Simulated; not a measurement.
# Sc2P2O8F6CdTi, r2SCAN: a self-consistent calculation at fixed positions

Program: an electronic-structure code (development build), plane waves with its own PAW datasets. The cell is a stack of two films. It was generated, and needn't be a real material.

## Input

Lengths are in Å, energies in eV and positions fractional. Keys for the starting density, mixing and convergence are left out.

```yaml
crystal:
  lattice:
    - [5.288558, 0.026115, 0.066998]
    - [-2.030008, 5.160557, -0.015979]
    - [0.114813, 0.018235, 9.485968]
  atoms:
    - { symbol: Sc, position: [0.190826, 0.644541, 0.184138] }
    - { symbol: Sc, position: [0.818167, 0.040926, 0.317583] }
    - { symbol: P, position: [0.594899, 0.265645, 0.057116] }
    - { symbol: P, position: [0.415742, 0.439969, 0.423878] }
    - { symbol: O, position: [0.040115, 0.79227, 0.379881] }
    - { symbol: O, position: [0.54626, 0.697393, 0.343891] }
    - { symbol: O, position: [0.416351, 0.427298, 0.071878] }
    - { symbol: O, position: [0.186609, 0.336407, 0.340196] }
    - { symbol: O, position: [0.936776, 0.891042, 0.106939] }
    - { symbol: O, position: [0.852317, 0.376877, 0.1404] }
    - { symbol: O, position: [0.595479, 0.272099, 0.425772] }
    - { symbol: O, position: [0.502857, 0.029071, 0.142837] }
    - { symbol: F, position: [0.926215, 0.043306, 0.924284] }
    - { symbol: F, position: [0.546907, 0.153242, 0.821456] }
    - { symbol: F, position: [0.12443, 0.234546, 0.631394] }
    - { symbol: F, position: [0.146379, 0.660867, 0.890175] }
    - { symbol: F, position: [0.239552, 0.879666, 0.558851] }
    - { symbol: F, position: [0.648344, 0.74864, 0.751188] }
    - { symbol: Cd, position: [0.570923, 0.87475, 0.904473] }
    - { symbol: Ti, position: [0.911725, 0.512627, 0.68577], spin: 1.0 }
kpoints:
  mp_grid: { grid: [4, 4, 2], shift: [0.5, 0.5, 0.5] }
magnetization:
  spin_polarized: true
scf:
  occupations: { method: gaussian, width: 0.0141 }
hamiltonian:
  pseudopotentials: { kind: paw }
  xc: r2scan
basis:
  ecutwfc: 500
```

## Result

- Free energy: -25976.8305 eV per cell, -1298.8415 eV per atom (its zero depends on the PAW datasets)
- Energy extrapolated to zero smearing: -25976.8305 eV per cell
- Valence electrons: 154
- k-points at the start of the run: 16
- Spin: collinear
- Total spin moment of the cell: about 2.0 μB

Electrons near each atom are the smooth valence density's integral over a sphere (radii in Å: Sc 1.40, P 1.39, O 0.95, F 0.96, Cd 1.40, Ti 1.40). The spheres may overlap, only waves up to 11 Å⁻¹ are summed, and the values aren't ionic charges. The spin moments are the program's own, from other spheres that don't overlap.

| Atom | Electrons | Spin moment, μB |
|---|---|---|
| Sc 1 | 9.71 | 0.01 |
| Sc 2 | 9.75 | 0.01 |
| P 3 | 8.83 | 0.03 |
| P 4 | 8.90 | 0.06 |
| O 5 | 5.45 | -0.61 |
| O 6 | 5.99 | 0.04 |
| O 7 | 5.87 | 0.01 |
| O 8 | 6.14 | 0.03 |
| O 9 | 5.42 | 0.66 |
| O 10 | 6.01 | 0.01 |
| O 11 | 5.84 | 0.06 |
| O 12 | 6.03 | 0.01 |
| F 13 | 6.80 | 0.15 |
| F 14 | 6.81 | 0.03 |
| F 15 | 6.60 | 0.00 |
| F 16 | 6.69 | -0.01 |
| F 17 | 6.57 | -0.26 |
| F 18 | 6.90 | -0.02 |
| Cd 19 | 20.60 | -0.01 |
| Ti 20 | 10.05 | 0.96 |

Long-wave Fourier components of the smooth valence density, as its integral over the cell times exp(-iG·r), in electrons:

| h k l | d, Å | Re | Im |
|---|---|---|---|
| 0 0 1 | 9.484 | 16.1 | -4.77 |
| 0 1 0 | 5.170 | 11.2 | 12.6 |
| 1 0 0 | 4.930 | -5.33 | 7.77 |
| 0 0 2 | 4.742 | -7.17 | 14.9 |
| 0 1 1 | 4.547 | 4.47 | 14.3 |
| 0 1 -1 | 4.533 | 18.4 | 5.17 |
| 1 -1 0 | 4.464 | -14.0 | 16.6 |
| 1 0 1 | 4.419 | -19.5 | 6.83 |
| 1 0 -1 | 4.331 | -6.29 | 15.3 |
| 1 -1 1 | 4.069 | -8.95 | 9.49 |
| 1 -1 -1 | 4.010 | -10.5 | 19.5 |
| 0 1 2 | 3.501 | -2.69 | 15.3 |
| 0 1 -2 | 3.488 | 20.9 | -21.0 |
| 1 0 2 | 3.460 | -18.9 | -26.4 |

This state isn't known to be the ground state.
